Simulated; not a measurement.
# Pt2Ge2, PBEsol: a self-consistent calculation at fixed positions

Program: an electronic-structure code (development build), plane waves with its own PAW datasets. The cell is a known structure type with other elements put in, then strained and with its atoms displaced. It was generated, and needn't be a real material.

## Input

Lengths are in Å, energies in eV and positions fractional. Keys for the starting density, mixing and convergence are left out.

```yaml
crystal:
  lattice:
    - [1.888663, 3.308602, 0.016893]
    - [-1.835041, 3.277643, 0.001737]
    - [0.020081, 0.014252, 5.053329]
  atoms:
    - { symbol: Pt, position: [0.034295, 0.9604, 0.005966] }
    - { symbol: Pt, position: [0.993196, 0.997938, 0.497073] }
    - { symbol: Ge, position: [0.292331, 0.356219, 0.268907] }
    - { symbol: Ge, position: [0.706347, 0.612942, 0.742181] }
kpoints:
  mp_grid: { grid: [6, 6, 4], shift: [0.5, 0.0, 0.5] }
magnetization:
  spin_polarized: false
scf:
  occupations: { method: fermi_dirac }
  lower_state_search: "off"
hamiltonian:
  pseudopotentials: { kind: paw }
  xc: pbesol
basis:
  ecutwfc: 420
```

## Result

- Free energy: -33275.5736 eV per cell, -8318.8934 eV per atom (its zero depends on the PAW datasets)
- Energy extrapolated to zero smearing: -33275.5470 eV per cell
- Valence electrons: 64
- k-points at the start of the run: 72
- Spin: not polarised

Electrons near each atom are the smooth valence density's integral over a sphere (radii in Å: Pt 1.40, Ge 1.40). The spheres may overlap, only waves up to 11 Å⁻¹ are summed, and the values aren't ionic charges.

| Atom | Electrons |
|---|---|
| Pt 1 | 17.48 |
| Pt 2 | 17.62 |
| Ge 3 | 13.52 |
| Ge 4 | 13.42 |

Long-wave Fourier components of the smooth valence density, as its integral over the cell times exp(-iG·r), in electrons:

| h k l | d, Å | Re | Im |
|---|---|---|---|
| 0 0 1 | 5.053 | -2.00 | -0.76 |
| 1 1 0 | 3.293 | 13.1 | 0.00 |
| 1 0 0 | 3.264 | 17.6 | -2.03 |
| 0 1 0 | 3.219 | 8.89 | 1.65 |
| 1 1 1 | 2.766 | 16.5 | 0.31 |
| 1 0 1 | 2.754 | -17.5 | -2.61 |
| 1 1 -1 | 2.752 | -14.7 | -1.67 |
| 1 0 -1 | 2.730 | 17.7 | -1.30 |
| 0 1 -1 | 2.720 | 13.6 | 4.71 |
| 0 1 1 | 2.709 | -12.1 | 1.03 |
| 0 0 2 | 2.527 | 1.05 | 0.85 |
| 1 1 2 | 2.010 | 18.0 | 0.48 |
| 1 0 2 | 2.007 | 18.7 | -1.76 |
| 1 1 -2 | 1.999 | 22.0 | 2.41 |

This state isn't known to be the ground state.
